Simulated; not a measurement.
# Pb4Fe3Sb8Cl, a composed functional: a self-consistent calculation at fixed positions

Program: an electronic-structure code (development build), plane waves with its own PAW datasets. The cell is a known structure type with other elements put in, at an estimated volume. It was generated, and needn't be a real material.

## Input

Lengths are in Å, energies in eV and positions fractional. Keys for the starting density, mixing and convergence are left out.

```yaml
crystal:
  lattice:
    - [4.702471, 0.0, 0.0]
    - [0.0, 4.702471, 0.0]
    - [0.0, 0.0, 18.366027]
  atoms:
    - { symbol: Pb, position: [0.0, 0.0, 0.0] }
    - { symbol: Pb, position: [0.0, 0.0, 0.237] }
    - { symbol: Pb, position: [0.0, 0.0, 0.501] }
    - { symbol: Pb, position: [0.0, 0.0, 0.745] }
    - { symbol: Fe, position: [0.5, 0.5, 0.363] }
    - { symbol: Fe, position: [0.5, 0.5, 0.619] }
    - { symbol: Fe, position: [0.5, 0.5, 0.87] }
    - { symbol: Sb, position: [0.5, 0.0, 0.339] }
    - { symbol: Sb, position: [0.0, 0.5, 0.339] }
    - { symbol: Sb, position: [0.5, 0.5, 0.478] }
    - { symbol: Sb, position: [0.5, 0.0, 0.607] }
    - { symbol: Sb, position: [0.0, 0.5, 0.607] }
    - { symbol: Sb, position: [0.5, 0.5, 0.747] }
    - { symbol: Sb, position: [0.5, 0.0, 0.915] }
    - { symbol: Sb, position: [0.0, 0.5, 0.915] }
    - { symbol: Cl, position: [0.5, 0.5, 0.121] }
kpoints:
  mp_grid: { grid: [4, 4, 1], shift: [0.5, 0.5, 0.5] }
magnetization:
  spin_polarized: false
scf:
  occupations: { method: fermi_dirac }
  lower_state_search: "off"
hamiltonian:
  pseudopotentials: { kind: paw }
  xc:
    exchange: { pbe: { weight: 1.0, kappa: 0.993, mu: 0.1435 } }
    correlation: pbe
basis:
  ecutwfc: 420
```

## Result

- Free energy: -112870.3879 eV per cell, -7054.3992 eV per atom (its zero depends on the PAW datasets)
- Energy extrapolated to zero smearing: -112870.1456 eV per cell
- Valence electrons: 231
- k-points at the start of the run: 3
- Spin: not polarised

Electrons near each atom are the smooth valence density's integral over a sphere (radii in Å: Pb 1.40, Fe 1.40, Sb 1.40, Cl 1.28). The spheres may overlap, only waves up to 11 Å⁻¹ are summed, and the values aren't ionic charges.

| Atom | Electrons |
|---|---|
| Pb 1 | 12.11 |
| Pb 2 | 11.94 |
| Pb 3 | 12.08 |
| Pb 4 | 11.88 |
| Fe 5 | 16.73 |
| Fe 6 | 16.71 |
| Fe 7 | 16.22 |
| Sb 8 | 13.28 |
| Sb 9 | 13.28 |
| Sb 10 | 13.36 |
| Sb 11 | 13.33 |
| Sb 12 | 13.33 |
| Sb 13 | 13.30 |
| Sb 14 | 13.27 |
| Sb 15 | 13.27 |
| Cl 16 | 6.08 |

Long-wave Fourier components of the smooth valence density, as its integral over the cell times exp(-iG·r), in electrons:

| h k l | d, Å | Re | Im |
|---|---|---|---|
| 0 0 1 | 18.366 | -33.6 | 26.7 |
| 0 0 2 | 9.183 | 5.48 | 31.2 |
| 0 0 3 | 6.122 | 29.3 | 36.5 |
| 0 1 0 | 4.702 | -28.7 | 0.00 |
| 1 0 0 | 4.702 | -28.7 | 0.00 |
| 0 0 4 | 4.591 | -31.4 | -5.99 |
| 0 1 1 | 4.556 | 17.8 | -15.1 |
| 0 1 -1 | 4.556 | 17.8 | 15.1 |
| 1 0 1 | 4.556 | 17.8 | -15.1 |
| 1 0 -1 | 4.556 | 17.8 | 15.1 |
| 0 1 2 | 4.186 | 2.28 | -13.0 |
| 0 1 -2 | 4.186 | 2.28 | 13.0 |
| 1 0 2 | 4.186 | 2.28 | -13.0 |
| 1 0 -2 | 4.186 | 2.28 | 13.0 |

This state isn't known to be the ground state.
